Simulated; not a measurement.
# Cl2, a composed functional: a self-consistent calculation at fixed positions

Program: an electronic-structure code (development build), plane waves with its own PAW datasets. The system is an isolated atom, molecule or cluster in a periodic box.

## Input

Lengths are in Å, energies in eV and positions fractional. Keys for the starting density, mixing and convergence are left out.

```yaml
crystal:
  lattice:
    - [11.460893, 0.0, 0.0]
    - [0.0, 13.621353, 0.0]
    - [0.0, 0.0, 12.560185]
  atoms:
    - { symbol: Cl, position: [0.51409, 0.871907, 0.339136] }
    - { symbol: Cl, position: [0.43324, 0.006279, 0.438089] }
kpoints:
  mp_grid: { grid: [1, 1, 1], shift: [0.0, 0.0, 0.0] }
magnetization:
  spin_polarized: false
scf:
  occupations: { method: gaussian, width: 0.0115 }
  lower_state_search: "off"
hamiltonian:
  pseudopotentials: { kind: paw }
  xc: { exchange: r2scan, correlation: pbe }
basis:
  ecutwfc: 500
```

## Result

- Free energy: -2166.1829 eV per cell, -1083.0914 eV per atom (its zero depends on the PAW datasets)
- Energy extrapolated to zero smearing: -2166.1829 eV per cell
- Valence electrons: 14
- k-points at the start of the run: 1
- Spin: not polarised

Electrons near each atom are the smooth valence density's integral over a sphere (radii in Å: Cl 1.28). The spheres may overlap, only waves up to 11 Å⁻¹ are summed, and the values aren't ionic charges.

| Atom | Electrons |
|---|---|
| Cl 1 | 5.92 |
| Cl 2 | 5.92 |

Long-wave Fourier components of the smooth valence density, as its integral over the cell times exp(-iG·r), in electrons:

| h k l | d, Å | Re | Im |
|---|---|---|---|
| 0 1 0 | 13.621 | 11.5 | 4.61 |
| 0 0 1 | 12.560 | -9.78 | -8.23 |
| 1 0 0 | 11.461 | -12.7 | -2.12 |
| 0 1 1 | 9.234 | -4.55 | -8.58 |
| 0 1 -1 | 9.234 | -12.2 | 4.00 |
| 1 1 0 | 8.770 | -10.8 | -6.57 |
| 1 -1 0 | 8.770 | -9.85 | 2.17 |
| 1 0 1 | 8.466 | 8.22 | 9.65 |
| 1 0 -1 | 8.466 | 9.30 | -5.51 |
| 1 1 1 | 7.190 | 3.46 | 10.3 |
| 1 1 -1 | 7.190 | 12.0 | -1.83 |
| 1 -1 1 | 7.190 | 10.1 | 5.32 |
| 1 -1 -1 | 7.190 | 4.20 | -5.49 |
| 0 2 0 | 6.811 | 5.87 | 5.64 |

This state isn't known to be the ground state.
